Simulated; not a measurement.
# Rh, PBE0: a self-consistent calculation at fixed positions

Program: an electronic-structure code (development build), plane waves with its own PAW datasets. The system is an isolated atom, molecule or cluster in a periodic box.

## Input

Lengths are in Å, energies in eV and positions fractional. Keys for the starting density, mixing and convergence are left out.

```yaml
crystal:
  lattice:
    - [7.647698, 0.0, 0.0]
    - [0.0, 7.647698, 0.0]
    - [0.0, 0.0, 7.647698]
  atoms:
    - { symbol: Rh, position: [0.5, 0.5, 0.5], spin: 3.0 }
kpoints:
  mp_grid: { grid: [1, 1, 1], shift: [0, 0, 0] }
magnetization:
  spin_polarized: true
scf:
  occupations: { method: gaussian, width: 0.0774 }
hamiltonian:
  pseudopotentials: { kind: paw }
  xc: pbe0
basis:
  ecutwfc: 420
```

## Result

- Free energy: -6399.8651 eV per cell, -6399.8651 eV per atom (its zero depends on the PAW datasets)
- Energy extrapolated to zero smearing: -6399.8651 eV per cell
- Valence electrons: 17
- k-points at the start of the run: 1
- Spin: collinear
- Total spin moment of the cell: about 3.0 μB

Electrons near each atom are the smooth valence density's integral over a sphere (radii in Å: Rh 1.40). The spheres may overlap, only waves up to 11 Å⁻¹ are summed, and the values aren't ionic charges. The spin moments are the program's own, from other spheres that don't overlap.

| Atom | Electrons | Spin moment, μB |
|---|---|---|
| Rh 1 | 15.59 | 2.96 |

Long-wave Fourier components of the smooth valence density, as its integral over the cell times exp(-iG·r), in electrons:

| h k l | d, Å | Re | Im |
|---|---|---|---|
| 0 0 1 | 7.648 | -15.6 | 0.00 |
| 0 1 0 | 7.648 | -15.6 | 0.00 |
| 1 0 0 | 7.648 | -15.6 | 0.00 |
| 0 1 1 | 5.408 | 14.5 | 0.00 |
| 0 1 -1 | 5.408 | 14.5 | 0.00 |
| 1 0 1 | 5.408 | 14.5 | 0.00 |
| 1 0 -1 | 5.408 | 14.5 | 0.00 |
| 1 1 0 | 5.408 | 14.5 | 0.00 |
| 1 -1 0 | 5.408 | 14.5 | 0.00 |
| 1 1 1 | 4.415 | -13.4 | 0.00 |
| 1 1 -1 | 4.415 | -13.4 | 0.00 |
| 1 -1 1 | 4.415 | -13.4 | 0.00 |
| 1 -1 -1 | 4.415 | -13.5 | 0.00 |
| 0 0 2 | 3.824 | 12.6 | 0.00 |

This state isn't known to be the ground state.
